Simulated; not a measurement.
# V5Gd, PBE: a self-consistent calculation at fixed positions

Program: an electronic-structure code (development build), plane waves with its own PAW datasets. The cell is a known structure type with other elements put in, at an estimated volume. It was generated, and needn't be a real material.

## Input

Lengths are in Å, energies in eV and positions fractional. Keys for the starting density, mixing and convergence are left out.

```yaml
crystal:
  lattice:
    - [5.11707185, 0.0, 0.0]
    - [-2.55853643, 4.43151903, 0.0]
    - [0.0, 0.0, 4.1982838]
  atoms:
    - { symbol: V, position: [0.3333, 0.6667, 0.0], spin: 2, spin_axis: [0.0, 0.0, 1.0] }
    - { symbol: V, position: [0.6666, 0.3333, 0.0], spin: -2, spin_axis: [0.0, 0.0, 1.0] }
    - { symbol: Gd, position: [0.0, 0.0, 0.0], spin: 7, spin_axis: [0.0, 0.0, 1.0] }
    - { symbol: V, position: [0.5, 0.0, 0.5], spin: -2, spin_axis: [0.0, 0.0, 1.0] }
    - { symbol: V, position: [0.5, 0.5, 0.5], spin: 2, spin_axis: [0.0, 0.0, 1.0] }
    - { symbol: V, position: [0.0, 0.5, 0.5], spin: -2, spin_axis: [0.0, 0.0, 1.0] }
kpoints:
  mp_grid: { grid: [4, 4, 4], shift: [0.0, 0.0, 0.0] }
magnetization:
  noncollinear: true
  spin_orbit: false
scf:
  occupations: { method: fermi_dirac }
hamiltonian:
  pseudopotentials: { kind: paw }
  xc: pbe
basis:
  ecutwfc: 420
```

## Result

- Free energy: -23892.3219 eV per cell, -3982.0536 eV per atom (its zero depends on the PAW datasets)
- Energy extrapolated to zero smearing: -23892.1335 eV per cell
- Valence electrons: 83
- k-points at the start of the run: 30
- Spin: spinor wavefunctions
- Total spin moment of the cell: about (0.0, 0.0, 7.7) μB

Electrons near each atom are the smooth valence density's integral over a sphere (radii in Å: V 1.40, Gd 1.40). The spheres may overlap, only waves up to 11 Å⁻¹ are summed, and the values aren't ionic charges. The spin moments are the program's own, under a smooth weight round each atom that overlaps its neighbours', so an atom can show some of a neighbour's spin and they needn't add up to the total.

| Atom | Electrons | Spin moment (x, y, z), μB |
|---|---|---|
| V 1 | 12.52 | 0.00, 0.00, 0.00 |
| V 2 | 12.52 | 0.00, 0.00, 0.00 |
| Gd 3 | 15.91 | 0.00, 0.00, 6.71 |
| V 4 | 12.55 | 0.00, 0.00, 0.11 |
| V 5 | 12.55 | 0.00, 0.00, 0.11 |
| V 6 | 12.55 | 0.00, 0.00, 0.11 |

Long-wave Fourier components of the smooth valence density, as its integral over the cell times exp(-iG·r), in electrons:

| h k l | d, Å | Re | Im |
|---|---|---|---|
| 0 1 0 | 4.431 | -7.27 | 0.00 |
| 1 -1 0 | 4.431 | -7.28 | 0.00 |
| 1 0 0 | 4.431 | -7.28 | 0.00 |
| 0 0 1 | 4.198 | 3.06 | 0.00 |
| 0 1 1 | 3.048 | 10.6 | 0.00 |
| 0 1 -1 | 3.048 | 10.6 | 0.00 |
| 1 -1 1 | 3.048 | 10.6 | 0.00 |
| 1 -1 -1 | 3.048 | 10.6 | 0.00 |
| 1 0 1 | 3.048 | 10.6 | 0.00 |
| 1 0 -1 | 3.048 | 10.6 | 0.00 |
| 1 -2 0 | 2.558 | 16.3 | 0.00 |
| 1 1 0 | 2.558 | 16.3 | 0.00 |
| 2 -1 0 | 2.558 | 16.3 | 0.01 |
| 0 2 0 | 2.216 | 20.2 | 0.00 |

This state isn't known to be the ground state.
